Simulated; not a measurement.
# Cl12Ru4, PBE: a self-consistent calculation at fixed positions

Program: an electronic-structure code (development build), plane waves with its own PAW datasets. The cell is a known structure type with other elements put in, then strained and with its atoms displaced. It was generated, and needn't be a real material.

## Input

Lengths are in Å, energies in eV and positions fractional. Keys for the starting density, mixing and convergence are left out.

```yaml
crystal:
  lattice:
    - [10.567129, 0.093309, -0.002648]
    - [0.048681, 5.643602, 0.029462]
    - [-0.001529, 0.032603, 6.113551]
  atoms:
    - { symbol: Cl, position: [0.407414, 0.254481, 0.08657] }
    - { symbol: Cl, position: [0.092409, 0.251987, 0.099618] }
    - { symbol: Cl, position: [0.910686, 0.748857, 0.906817] }
    - { symbol: Cl, position: [0.593792, 0.744929, 0.904594] }
    - { symbol: Ru, position: [0.251641, 0.015185, 0.250239] }
    - { symbol: Ru, position: [0.25072, 0.474752, 0.255099] }
    - { symbol: Ru, position: [0.75236, 0.982442, 0.746935] }
    - { symbol: Ru, position: [0.750698, 0.506113, 0.740576] }
    - { symbol: Cl, position: [0.250901, 0.75266, 0.948008] }
    - { symbol: Cl, position: [0.74876, 0.247612, 0.04972] }
    - { symbol: Cl, position: [0.252702, 0.254568, 0.562021] }
    - { symbol: Cl, position: [0.745661, 0.750551, 0.428754] }
    - { symbol: Cl, position: [0.598153, 0.254177, 0.594502] }
    - { symbol: Cl, position: [0.896594, 0.249773, 0.589609] }
    - { symbol: Cl, position: [0.098874, 0.752557, 0.405689] }
    - { symbol: Cl, position: [0.401016, 0.754539, 0.418597] }
kpoints:
  mp_grid: { grid: [2, 3, 3], shift: [0.5, 0.5, 0.5] }
magnetization:
  spin_polarized: false
scf:
  occupations: { method: fermi_dirac }
  lower_state_search: "off"
hamiltonian:
  pseudopotentials: { kind: paw }
  xc: pbe
basis:
  ecutwfc: 420
```

## Result

- Free energy: -36477.2391 eV per cell, -2279.8274 eV per atom (its zero depends on the PAW datasets)
- Energy extrapolated to zero smearing: -36477.0821 eV per cell
- Valence electrons: 148
- k-points at the start of the run: 9
- Spin: not polarised

Electrons near each atom are the smooth valence density's integral over a sphere (radii in Å: Cl 1.28, Ru 1.40). The spheres may overlap, only waves up to 11 Å⁻¹ are summed, and the values aren't ionic charges.

| Atom | Electrons |
|---|---|
| Cl 1 | 6.27 |
| Cl 2 | 6.28 |
| Cl 3 | 6.24 |
| Cl 4 | 6.26 |
| Ru 5 | 15.32 |
| Ru 6 | 15.35 |
| Ru 7 | 15.29 |
| Ru 8 | 15.33 |
| Cl 9 | 6.23 |
| Cl 10 | 6.24 |
| Cl 11 | 6.32 |
| Cl 12 | 6.26 |
| Cl 13 | 6.25 |
| Cl 14 | 6.29 |
| Cl 15 | 6.22 |
| Cl 16 | 6.22 |

Long-wave Fourier components of the smooth valence density, as the integral over the cell of the density times exp(-iG·r), in electrons:

| h k l | d, Å | Re | Im |
|---|---|---|---|
| 1 0 0 | 10.566 | -0.34 | 0.07 |
| 0 0 1 | 6.113 | -1.43 | 0.10 |
| 0 1 0 | 5.643 | -0.26 | -1.37 |
| 1 0 -1 | 5.293 | 59.0 | -0.19 |
| 1 0 1 | 5.290 | -58.4 | -0.82 |
| 2 0 0 | 5.283 | -59.4 | 0.75 |
| 1 1 0 | 5.014 | -4.03 | -0.04 |
| 1 -1 0 | 4.942 | 4.63 | -0.42 |
| 0 1 1 | 4.168 | -3.67 | -0.45 |
| 0 1 -1 | 4.125 | 5.03 | 0.33 |
| 2 0 -1 | 3.998 | 3.02 | -0.38 |
| 2 0 1 | 3.996 | 1.57 | 0.09 |
| 1 1 1 | 3.894 | -0.31 | 2.58 |
| 2 1 0 | 3.891 | 0.29 | 2.13 |

This state isn't known to be the ground state.
